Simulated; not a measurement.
# Cu2N2, ωPBEh: a self-consistent calculation at fixed positions

Program: an electronic-structure code (development build), plane waves with its own PAW datasets. The cell is a known structure type with other elements put in, at an estimated volume. It was generated, and needn't be a real material.

## Input

Lengths are in Å, energies in eV and positions fractional. Keys for the starting density, mixing and convergence are left out.

```yaml
crystal:
  lattice:
    - [2.985063, 0.0, 0.0]
    - [-1.492532, 2.585144, 0.0]
    - [0.0, 0.0, 4.861511]
  atoms:
    - { symbol: Cu, position: [0.6667, 0.3333, 0.5912], spin: 1.0 }
    - { symbol: Cu, position: [0.3334, 0.6667, 0.0912], spin: 1.0 }
    - { symbol: "N", position: [0.6667, 0.3333, 0.9688] }
    - { symbol: "N", position: [0.3334, 0.6667, 0.4688] }
kpoints:
  mp_grid: { grid: [7, 7, 4], shift: [0, 0, 0] }
magnetization:
  spin_polarized: true
scf:
  occupations: { method: fermi_dirac, width: 0.0941 }
hamiltonian:
  pseudopotentials: { kind: paw }
  xc: wpbeh
basis:
  ecutwfc: 420
```

## Result

- Free energy: -14010.7086 eV per cell, -3502.6772 eV per atom (its zero depends on the PAW datasets)
- Energy extrapolated to zero smearing: -14010.6841 eV per cell
- Valence electrons: 48
- k-points at the start of the run: 48
- Spin: collinear
- Total spin moment of the cell: about -2.2 μB

Electrons near each atom are the smooth valence density's integral over a sphere (radii in Å: Cu 1.40, N 1.02). The spheres may overlap, only waves up to 11 Å⁻¹ are summed, and the values aren't ionic charges. The spin moments are the program's own, from other spheres that don't overlap.

| Atom | Electrons | Spin moment, μB |
|---|---|---|
| Cu 1 | 20.06 | -0.45 |
| Cu 2 | 20.06 | -0.45 |
| N 3 | 5.06 | -0.50 |
| N 4 | 5.06 | -0.50 |

Long-wave Fourier components of the smooth valence density, as its integral over the cell times exp(-iG·r), in electrons:

| h k l | d, Å | Re | Im |
|---|---|---|---|
| 0 1 0 | 2.585 | -16.4 | 0.00 |
| 1 0 0 | 2.585 | -16.4 | 0.01 |
| 1 -1 0 | 2.585 | -16.4 | 0.01 |
| 0 0 2 | 2.431 | 15.8 | -21.6 |
| 0 1 1 | 2.283 | 12.6 | 13.9 |
| 0 1 -1 | 2.283 | -12.6 | 13.9 |
| 1 0 1 | 2.283 | -12.6 | -13.9 |
| 1 0 -1 | 2.283 | 12.6 | -13.9 |
| 1 -1 1 | 2.283 | 12.6 | 13.9 |
| 1 -1 -1 | 2.283 | -12.6 | 13.9 |
| 0 1 2 | 1.771 | -5.68 | 8.72 |
| 0 1 -2 | 1.771 | -5.68 | -8.72 |
| 1 0 2 | 1.771 | -5.68 | 8.73 |
| 1 0 -2 | 1.771 | -5.69 | -8.72 |

This state isn't known to be the ground state.
